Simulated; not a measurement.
# Ti8O23Ca8, r2SCAN: a self-consistent calculation at fixed positions

Program: an electronic-structure code (development build), plane waves with its own PAW datasets. The cell is a crystal's, with a point defect. It was generated, and needn't be a real material.

## Input

Lengths are in Å, energies in eV and positions fractional. Keys for the starting density, mixing and convergence are left out.

```yaml
crystal:
  lattice:
    - [7.66456117, 0.0, 0.0]
    - [0.0, 7.66456117, 0.0]
    - [0.0, 0.0, 7.66456117]
  atoms:
    - { symbol: Ti, position: [0.0, 0.0, 0.0] }
    - { symbol: Ti, position: [0.0, 0.0, 0.5] }
    - { symbol: Ti, position: [0.0, 0.5, 0.0] }
    - { symbol: Ti, position: [0.0, 0.5, 0.5] }
    - { symbol: Ti, position: [0.5, 0.0, 0.0] }
    - { symbol: Ti, position: [0.5, 0.0, 0.5] }
    - { symbol: Ti, position: [0.5, 0.5, 0.99995073] }
    - { symbol: Ti, position: [0.5, 0.5, 0.50004927] }
    - { symbol: O, position: [0.25, 0.0, 0.0] }
    - { symbol: O, position: [0.25, 0.0, 0.5] }
    - { symbol: O, position: [0.25, 0.5, 0.0] }
    - { symbol: O, position: [0.25, 0.5, 0.5] }
    - { symbol: O, position: [0.75, 0.0, 0.0] }
    - { symbol: O, position: [0.75, 0.0, 0.5] }
    - { symbol: O, position: [0.75, 0.5, 0.0] }
    - { symbol: O, position: [0.75, 0.5, 0.5] }
    - { symbol: O, position: [0.0, 0.25, 0.0] }
    - { symbol: O, position: [0.0, 0.25, 0.5] }
    - { symbol: O, position: [0.0, 0.75, 0.0] }
    - { symbol: O, position: [0.0, 0.75, 0.5] }
    - { symbol: O, position: [0.5, 0.25, 0.0] }
    - { symbol: O, position: [0.5, 0.25, 0.5] }
    - { symbol: O, position: [0.5, 0.75, 0.0] }
    - { symbol: O, position: [0.5, 0.75, 0.5] }
    - { symbol: O, position: [0.0, 0.0, 0.25] }
    - { symbol: O, position: [0.0, 0.0, 0.75] }
    - { symbol: O, position: [0.0, 0.5, 0.25] }
    - { symbol: O, position: [0.0, 0.5, 0.75] }
    - { symbol: O, position: [0.5, 0.0, 0.25] }
    - { symbol: O, position: [0.5, 0.0, 0.75] }
    - { symbol: O, position: [0.5, 0.5, 0.25] }
    - { symbol: Ca, position: [0.25, 0.25, 0.25] }
    - { symbol: Ca, position: [0.25, 0.25, 0.75] }
    - { symbol: Ca, position: [0.25, 0.75, 0.25] }
    - { symbol: Ca, position: [0.25, 0.75, 0.75] }
    - { symbol: Ca, position: [0.75, 0.25, 0.25] }
    - { symbol: Ca, position: [0.75, 0.25, 0.75] }
    - { symbol: Ca, position: [0.75, 0.75, 0.25] }
    - { symbol: Ca, position: [0.75, 0.75, 0.75] }
kpoints:
  mp_grid: { grid: [3, 3, 3], shift: [0.0, 0.0, 0.0] }
magnetization:
  spin_polarized: true
  initial_magnetization: 2.0
scf:
  occupations: { method: fermi_dirac }
hamiltonian:
  pseudopotentials: { kind: paw }
  xc: r2scan
basis:
  ecutwfc: 500
```

## Result

- Free energy: -47755.1675 eV per cell, -1224.4915 eV per atom (its zero depends on the PAW datasets)
- Energy extrapolated to zero smearing: -47755.0946 eV per cell
- Valence electrons: 314
- k-points at the start of the run: 6
- Spin: collinear

Electrons near each atom are the smooth valence density's integral over a sphere (radii in Å: Ti 1.40, O 0.95, Ca 1.40). The spheres may overlap, only waves up to 11 Å⁻¹ are summed, and the values aren't ionic charges. The spin moments are the program's own, from other spheres that don't overlap.

| Atom | Electrons | Spin moment, μB |
|---|---|---|
| Ti 1 | 12.38 | 0.00 |
| Ti 2 | 12.38 | 0.00 |
| Ti 3 | 12.38 | 0.00 |
| Ti 4 | 12.38 | 0.00 |
| Ti 5 | 12.38 | 0.00 |
| Ti 6 | 12.38 | 0.00 |
| Ti 7 | 12.07 | 0.03 |
| Ti 8 | 12.07 | 0.03 |
| O 9 | 5.80 | 0.00 |
| O 10 | 5.80 | 0.00 |
| O 11 | 5.79 | 0.01 |
| O 12 | 5.79 | 0.01 |
| O 13 | 5.80 | 0.00 |
| O 14 | 5.80 | 0.00 |
| O 15 | 5.79 | 0.01 |
| O 16 | 5.79 | 0.01 |
| O 17 | 5.80 | 0.00 |
| O 18 | 5.80 | 0.00 |
| O 19 | 5.80 | 0.00 |
| O 20 | 5.80 | 0.00 |
| O 21 | 5.79 | 0.01 |
| O 22 | 5.79 | 0.01 |
| O 23 | 5.79 | 0.01 |
| O 24 | 5.79 | 0.01 |
| O 25 | 5.80 | 0.00 |
| O 26 | 5.80 | 0.00 |
| O 27 | 5.80 | 0.00 |
| O 28 | 5.80 | 0.00 |
| O 29 | 5.80 | 0.00 |
| O 30 | 5.80 | 0.00 |
| O 31 | 5.78 | 0.03 |
| Ca 32 | 8.35 | 0.00 |
| Ca 33 | 8.36 | 0.01 |
| Ca 34 | 8.35 | 0.00 |
| Ca 35 | 8.36 | 0.01 |
| Ca 36 | 8.35 | 0.00 |
| Ca 37 | 8.36 | 0.01 |
| Ca 38 | 8.35 | 0.00 |
| Ca 39 | 8.36 | 0.01 |

Long-wave Fourier components of the smooth valence density, as its integral over the cell times exp(-iG·r), in electrons:

| h k l | d, Å | Re | Im |
|---|---|---|---|
| 0 0 1 | 7.665 | 0.00 | -5.74 |
| 0 1 0 | 7.665 | 5.83 | 0.00 |
| 1 0 0 | 7.665 | 5.83 | 0.00 |
| 0 1 1 | 5.420 | 0.00 | 5.52 |
| 0 1 -1 | 5.420 | 0.00 | -5.52 |
| 1 0 1 | 5.420 | 0.00 | 5.52 |
| 1 0 -1 | 5.420 | 0.00 | -5.52 |
| 1 1 0 | 5.420 | -5.52 | 0.00 |
| 1 -1 0 | 5.420 | -5.52 | 0.00 |
| 1 1 1 | 4.425 | 0.00 | -5.29 |
| 1 1 -1 | 4.425 | 0.00 | 5.29 |
| 1 -1 1 | 4.425 | 0.00 | -5.29 |
| 1 -1 -1 | 4.425 | 0.00 | 5.29 |
| 0 0 2 | 3.832 | 60.2 | 0.00 |

This state isn't known to be the ground state.
